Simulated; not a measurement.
# Dy2Os2, PBE: a self-consistent calculation at fixed positions

Program: an electronic-structure code (development build), plane waves with its own PAW datasets. The cell is a known structure type with other elements put in, then strained and with its atoms displaced. It was generated, and needn't be a real material.

## Input

Lengths are in Å, energies in eV and positions fractional. Keys for the starting density, mixing and convergence are left out.

```yaml
crystal:
  lattice:
    - [3.872016, -0.018571, -0.012412]
    - [1.962877, -5.523191, 0.122601]
    - [0.012479, 0.08951, -3.935361]
  atoms:
    - { symbol: Dy, position: [0.33011, 0.346492, 0.731344] }
    - { symbol: Dy, position: [0.686745, 0.662531, 0.206265] }
    - { symbol: Os, position: [0.032259, 0.901757, 0.77311] }
    - { symbol: Os, position: [0.962381, 0.139356, 0.339484] }
kpoints:
  mp_grid: { grid: [5, 3, 5], shift: [0.5, 0.5, 0.5] }
magnetization:
  spin_polarized: false
scf:
  occupations: { method: fermi_dirac }
  lower_state_search: "off"
hamiltonian:
  pseudopotentials: { kind: paw }
  xc: pbe
basis:
  ecutwfc: 420
```

## Result

- Free energy: -43971.3118 eV per cell, -10992.8280 eV per atom (its zero depends on the PAW datasets)
- Energy extrapolated to zero smearing: -43970.6464 eV per cell
- Valence electrons: 72
- k-points at the start of the run: 38
- Spin: not polarised

Electrons near each atom are the smooth valence density's integral over a sphere (radii in Å: Dy 1.40, Os 1.40). The spheres may overlap, only waves up to 11 Å⁻¹ are summed, and the values aren't ionic charges.

| Atom | Electrons |
|---|---|
| Dy 1 | 18.17 |
| Dy 2 | 18.05 |
| Os 3 | 15.17 |
| Os 4 | 15.26 |

Long-wave Fourier components of the smooth valence density, as its integral over the cell times exp(-iG·r), in electrons:

| h k l | d, Å | Re | Im |
|---|---|---|---|
| 0 1 0 | 5.509 | 0.91 | -2.02 |
| 0 0 1 | 3.932 | -2.20 | 2.13 |
| 1 1 0 | 3.664 | 3.76 | -0.89 |
| 1 0 0 | 3.642 | 8.52 | 1.01 |
| 0 1 -1 | 3.273 | -13.0 | 7.57 |
| 0 1 1 | 3.133 | 6.66 | 10.7 |
| 0 2 0 | 2.755 | -8.36 | 0.21 |
| 1 0 1 | 2.701 | 20.1 | 2.83 |
| 1 1 -1 | 2.693 | 23.1 | -3.97 |
| 1 2 0 | 2.678 | 27.6 | -3.66 |
| 1 1 1 | 2.669 | -30.1 | 2.45 |
| 1 -1 0 | 2.652 | 31.6 | 0.74 |
| 1 0 -1 | 2.644 | -26.9 | 2.89 |
| 0 2 -1 | 2.307 | 29.7 | -3.27 |

This state isn't known to be the ground state.
